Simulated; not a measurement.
# Nd2Pt2Si4, r2SCAN: a self-consistent calculation at fixed positions

Program: an electronic-structure code (development build), plane waves with its own PAW datasets. The cell is a known structure type with other elements put in, at an estimated volume. It was generated, and needn't be a real material.

## Input

Lengths are in Å, energies in eV and positions fractional. Keys for the starting density, mixing and convergence are left out.

```yaml
crystal:
  lattice:
    - [4.20714905, 0.0, 0.0]
    - [2.10357453, -8.20139062, 0.0]
    - [0.0, 0.0, -4.15809242]
  atoms:
    - { symbol: Nd, position: [0.107, 0.786, 0.75] }
    - { symbol: Nd, position: [0.893, 0.214, 0.25] }
    - { symbol: Pt, position: [0.316, 0.368, 0.75] }
    - { symbol: Pt, position: [0.684, 0.632, 0.25] }
    - { symbol: Si, position: [0.749, 0.502, 0.75] }
    - { symbol: Si, position: [0.251, 0.498, 0.25] }
    - { symbol: Si, position: [0.457, 0.086, 0.75] }
    - { symbol: Si, position: [0.543, 0.914, 0.25] }
kpoints:
  mp_grid: { grid: [5, 3, 4], shift: [0.0, 0.0, 0.0] }
magnetization:
  spin_polarized: false
scf:
  occupations: { method: fermi_dirac, width: 0.0107 }
hamiltonian:
  pseudopotentials: { kind: paw }
  xc: r2scan
basis:
  ecutwfc: 500
```

## Result

- Free energy: -42322.4205 eV per cell, -5290.3026 eV per atom (its zero depends on the PAW datasets)
- Energy extrapolated to zero smearing: -42322.4099 eV per cell
- Valence electrons: 80
- k-points at the start of the run: 31 (the crystal's symmetry wasn't imposed)
- Spin: not polarised

Electrons near each atom are the smooth valence density's integral over a sphere (radii in Å: Nd 1.40, Pt 1.40, Si 1.40). The spheres may overlap, only waves up to 11 Å⁻¹ are summed, and the values aren't ionic charges.

| Atom | Electrons |
|---|---|
| Nd 1 | 11.55 |
| Nd 2 | 11.55 |
| Pt 3 | 17.64 |
| Pt 4 | 17.64 |
| Si 5 | 4.10 |
| Si 6 | 4.10 |
| Si 7 | 3.57 |
| Si 8 | 3.57 |

Long-wave Fourier components of the smooth valence density, as its integral over the cell times exp(-iG·r), in electrons:

| h k l | d, Å | Re | Im |
|---|---|---|---|
| 0 1 0 | 8.201 | -18.0 | 0.00 |
| 0 2 0 | 4.101 | -12.6 | 0.00 |
| 1 1 0 | 4.075 | -0.85 | 0.00 |
| 1 0 0 | 4.075 | -0.85 | 0.00 |
| 0 1 1 | 3.709 | 4.70 | 0.00 |
| 0 1 -1 | 3.709 | -4.69 | 0.00 |
| 1 2 0 | 3.334 | 14.3 | 0.00 |
| 1 -1 0 | 3.334 | 14.3 | 0.00 |
| 0 2 1 | 2.920 | -24.7 | 0.00 |
| 0 2 -1 | 2.920 | 24.7 | 0.00 |
| 1 1 1 | 2.910 | -25.6 | 0.00 |
| 1 1 -1 | 2.910 | 25.6 | 0.00 |
| 1 0 1 | 2.910 | 25.6 | 0.00 |
| 1 0 -1 | 2.910 | -25.6 | 0.00 |

This state isn't known to be the ground state.
